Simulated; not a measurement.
# CrHgN3O6, PBE +U: a self-consistent calculation at fixed positions

Program: an electronic-structure code (development build), plane waves with its own PAW datasets. The cell is a known structure type with other elements put in, at an estimated volume. It was generated, and needn't be a real material.

## Input

Lengths are in Å, energies in eV and positions fractional. Keys for the starting density, mixing and convergence are left out.

```yaml
crystal:
  lattice:
    - [4.948618, 0.0, 0.0]
    - [0.0, 4.948618, 0.0]
    - [0.0, 0.0, 4.948618]
  atoms:
    - { symbol: Cr, position: [0.0, 0.0, 0.0] }
    - { symbol: Hg, position: [0.5, 0.5, 0.5] }
    - { symbol: "N", position: [0.0, 0.5, 0.5] }
    - { symbol: "N", position: [0.5, 0.0, 0.5] }
    - { symbol: "N", position: [0.5, 0.5, 0.0] }
    - { symbol: O, position: [0.0, 0.24, 0.5] }
    - { symbol: O, position: [0.0, 0.76, 0.5] }
    - { symbol: O, position: [0.5, 0.0, 0.24] }
    - { symbol: O, position: [0.5, 0.0, 0.76] }
    - { symbol: O, position: [0.24, 0.5, 0.0] }
    - { symbol: O, position: [0.76, 0.5, 0.0] }
kpoints:
  mp_grid: { grid: [4, 4, 4], shift: [0.5, 0.5, 0.5] }
magnetization:
  spin_polarized: false
scf:
  occupations: { method: methfessel_paxton, width: 0.0348 }
  lower_state_search: "off"
hamiltonian:
  pseudopotentials: { kind: paw }
  xc: pbe
  hubbard:
    projectors: all-electron-ortho-atomic
    sites: [{ species: Cr, l: d, u_eff: 2.64 }]
basis:
  ecutwfc: 420
```

## Result

- Free energy: -21716.6712 eV per cell, -1974.2428 eV per atom (its zero depends on the PAW datasets)
- Energy extrapolated to zero smearing: -21716.6712 eV per cell
- Valence electrons: 85
- k-points at the start of the run: 4
- Spin: not polarised

Electrons near each atom are the smooth valence density's integral over a sphere (radii in Å: Cr 1.40, Hg 1.40, N 1.02, O 0.95). The spheres may overlap, only waves up to 11 Å⁻¹ are summed, and the values aren't ionic charges.

| Atom | Electrons |
|---|---|
| Cr 1 | 12.58 |
| Hg 2 | 18.72 |
| N 3 | 5.76 |
| N 4 | 5.76 |
| N 5 | 5.76 |
| O 6 | 5.79 |
| O 7 | 5.79 |
| O 8 | 5.79 |
| O 9 | 5.79 |
| O 10 | 5.79 |
| O 11 | 5.79 |

Eigenvalues of the Hubbard occupation matrices (for one spin):

- Cr 1 3d: 0.06 0.06 0.77 0.77 0.77

Long-wave Fourier components of the smooth valence density, as its integral over the cell times exp(-iG·r), in electrons:

| h k l | d, Å | Re | Im |
|---|---|---|---|
| 0 0 1 | 4.949 | -8.28 | 0.00 |
| 0 1 0 | 4.949 | -8.28 | 0.00 |
| 1 0 0 | 4.949 | -8.28 | 0.00 |
| 0 1 1 | 3.499 | 11.4 | 0.00 |
| 0 1 -1 | 3.499 | 11.4 | 0.00 |
| 1 0 1 | 3.499 | 11.4 | 0.00 |
| 1 0 -1 | 3.499 | 11.4 | 0.00 |
| 1 1 0 | 3.499 | 11.4 | 0.00 |
| 1 -1 0 | 3.499 | 11.4 | 0.00 |
| 1 1 1 | 2.857 | 4.35 | 0.00 |
| 1 1 -1 | 2.857 | 4.35 | 0.00 |
| 1 -1 1 | 2.857 | 4.35 | 0.00 |
| 1 -1 -1 | 2.857 | 4.35 | 0.00 |
| 0 0 2 | 2.474 | 33.5 | 0.00 |

A later search on this cell and these settings reached a state 8.1 meV per atom lower, so the state above isn't the ground state.
